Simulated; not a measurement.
# Rh2TbGe2, r2SCAN: a self-consistent calculation at fixed positions

Program: an electronic-structure code (development build), plane waves with its own PAW datasets. The cell matches entry 1537995 of the Crystallography Open Database, at 1.015 times its volume per atom.

## Input

Lengths are in Å, energies in eV and positions fractional. Keys for the starting density, mixing and convergence are left out.

```yaml
crystal:
  lattice:
    - [-2.0669736, 2.0669736, 5.17497037]
    - [2.0669736, -2.0669736, 5.17497037]
    - [2.0669736, 2.0669736, -5.17497037]
  atoms:
    - { symbol: Rh, position: [0.75, 0.25, 0.5] }
    - { symbol: Rh, position: [0.25, 0.75, 0.5] }
    - { symbol: Tb, position: [0.0, 0.0, 0.0] }
    - { symbol: Ge, position: [0.38, 0.38, 0.0] }
    - { symbol: Ge, position: [0.62, 0.62, 0.0] }
kpoints:
  mp_grid: { grid: [5, 5, 6], shift: [0.0, 0.0, 0.0] }
magnetization:
  spin_polarized: true
scf:
  occupations: { method: fermi_dirac }
hamiltonian:
  pseudopotentials: { kind: paw }
  xc: r2scan
basis:
  ecutwfc: 500
```

## Result

- Free energy: -31398.0371 eV per cell, -6279.6074 eV per atom (its zero depends on the PAW datasets)
- Energy extrapolated to zero smearing: -31397.9887 eV per cell
- Valence electrons: 81
- k-points at the start of the run: 76 (the crystal's symmetry wasn't imposed)
- Spin: collinear
- Total spin moment of the cell: about 6.0 μB

Electrons near each atom are the smooth valence density's integral over a sphere (radii in Å: Rh 1.40, Tb 1.40, Ge 1.40). The spheres may overlap, only waves up to 11 Å⁻¹ are summed, and the values aren't ionic charges. The spin moments are the program's own, from other spheres that don't overlap.

| Atom | Electrons | Spin moment, μB |
|---|---|---|
| Rh 1 | 16.47 | 0.01 |
| Rh 2 | 16.47 | 0.01 |
| Tb 3 | 16.74 | 5.98 |
| Ge 4 | 13.42 | -0.01 |
| Ge 5 | 13.42 | -0.01 |

Long-wave Fourier components of the smooth valence density, as its integral over the cell times exp(-iG·r), in electrons:

| h k l | d, Å | Re | Im |
|---|---|---|---|
| 1 1 -1 | 5.175 | -11.9 | 0.00 |
| 0 1 0 | 3.839 | -2.44 | 0.00 |
| 0 1 -1 | 3.839 | -2.43 | 0.00 |
| 1 0 0 | 3.839 | -2.44 | 0.00 |
| 1 0 -1 | 3.839 | -2.43 | 0.00 |
| 0 0 1 | 2.923 | 9.26 | 0.00 |
| 1 -1 0 | 2.923 | 9.25 | 0.00 |
| 1 2 -2 | 2.649 | 21.8 | 0.00 |
| 1 2 -1 | 2.649 | 21.8 | 0.00 |
| 2 1 -2 | 2.649 | 21.8 | 0.00 |
| 2 1 -1 | 2.649 | 21.8 | 0.00 |
| 2 2 -2 | 2.587 | 11.0 | 0.00 |
| 0 2 -1 | 2.545 | 29.3 | 0.00 |
| 1 1 0 | 2.545 | 29.3 | 0.00 |

This state isn't known to be the ground state. An open f shell has many self-consistent states, and a run often ends in a higher one.
